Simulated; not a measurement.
# Zr4S3, a composed functional: a self-consistent calculation at fixed positions

Program: an electronic-structure code (development build), plane waves with its own PAW datasets. The cell is a known structure type with other elements put in, at an estimated volume. It was generated, and needn't be a real material.

## Input

Lengths are in Å, energies in eV and positions fractional. Keys for the starting density, mixing and convergence are left out.

```yaml
crystal:
  lattice:
    - [5.087501, 0.0, 0.0]
    - [0.0, 5.087501, 0.0]
    - [0.0, 0.0, 5.087501]
  atoms:
    - { symbol: Zr, position: [0.0, 0.0, 0.0] }
    - { symbol: Zr, position: [0.0, 0.5, 0.5] }
    - { symbol: Zr, position: [0.5, 0.0, 0.5] }
    - { symbol: Zr, position: [0.5, 0.5, 0.0] }
    - { symbol: S, position: [0.5, 0.0, 0.0] }
    - { symbol: S, position: [0.0, 0.5, 0.0] }
    - { symbol: S, position: [0.0, 0.0, 0.5] }
kpoints:
  mp_grid: { grid: [4, 4, 4], shift: [0.0, 0.0, 0.0] }
magnetization:
  spin_polarized: false
scf:
  occupations: { method: fermi_dirac, width: 0.0282 }
  lower_state_search: "off"
hamiltonian:
  pseudopotentials: { kind: paw }
  xc:
    exchange: { pbe: { weight: 1.0, kappa: 1.083, mu: 0.1413 } }
    correlation: pbesol
basis:
  ecutwfc: 420
```

## Result

- Free energy: -19246.2707 eV per cell, -2749.4672 eV per atom (its zero depends on the PAW datasets)
- Energy extrapolated to zero smearing: -19246.2594 eV per cell
- Valence electrons: 66
- k-points at the start of the run: 10
- Spin: not polarised

Electrons near each atom are the smooth valence density's integral over a sphere (radii in Å: Zr 1.40, S 1.32). The spheres may overlap, only waves up to 11 Å⁻¹ are summed, and the values aren't ionic charges.

| Atom | Electrons |
|---|---|
| Zr 1 | 10.29 |
| Zr 2 | 10.12 |
| Zr 3 | 10.12 |
| Zr 4 | 10.12 |
| S 5 | 5.78 |
| S 6 | 5.78 |
| S 7 | 5.78 |

Long-wave Fourier components of the smooth valence density, as its integral over the cell times exp(-iG·r), in electrons:

| h k l | d, Å | Re | Im |
|---|---|---|---|
| 0 0 1 | 5.088 | 4.33 | 0.00 |
| 0 1 0 | 5.088 | 4.33 | 0.00 |
| 1 0 0 | 5.088 | 4.33 | 0.00 |
| 0 1 1 | 3.597 | -3.24 | 0.00 |
| 0 1 -1 | 3.597 | -3.24 | 0.00 |
| 1 0 1 | 3.597 | -3.24 | 0.00 |
| 1 0 -1 | 3.597 | -3.24 | 0.00 |
| 1 1 0 | 3.597 | -3.24 | 0.00 |
| 1 -1 0 | 3.597 | -3.24 | 0.00 |
| 1 1 1 | 2.937 | 15.4 | 0.00 |
| 1 1 -1 | 2.937 | 15.4 | 0.00 |
| 1 -1 1 | 2.937 | 15.4 | 0.00 |
| 1 -1 -1 | 2.937 | 15.4 | 0.00 |
| 0 0 2 | 2.544 | 24.6 | 0.00 |

This state isn't known to be the ground state.
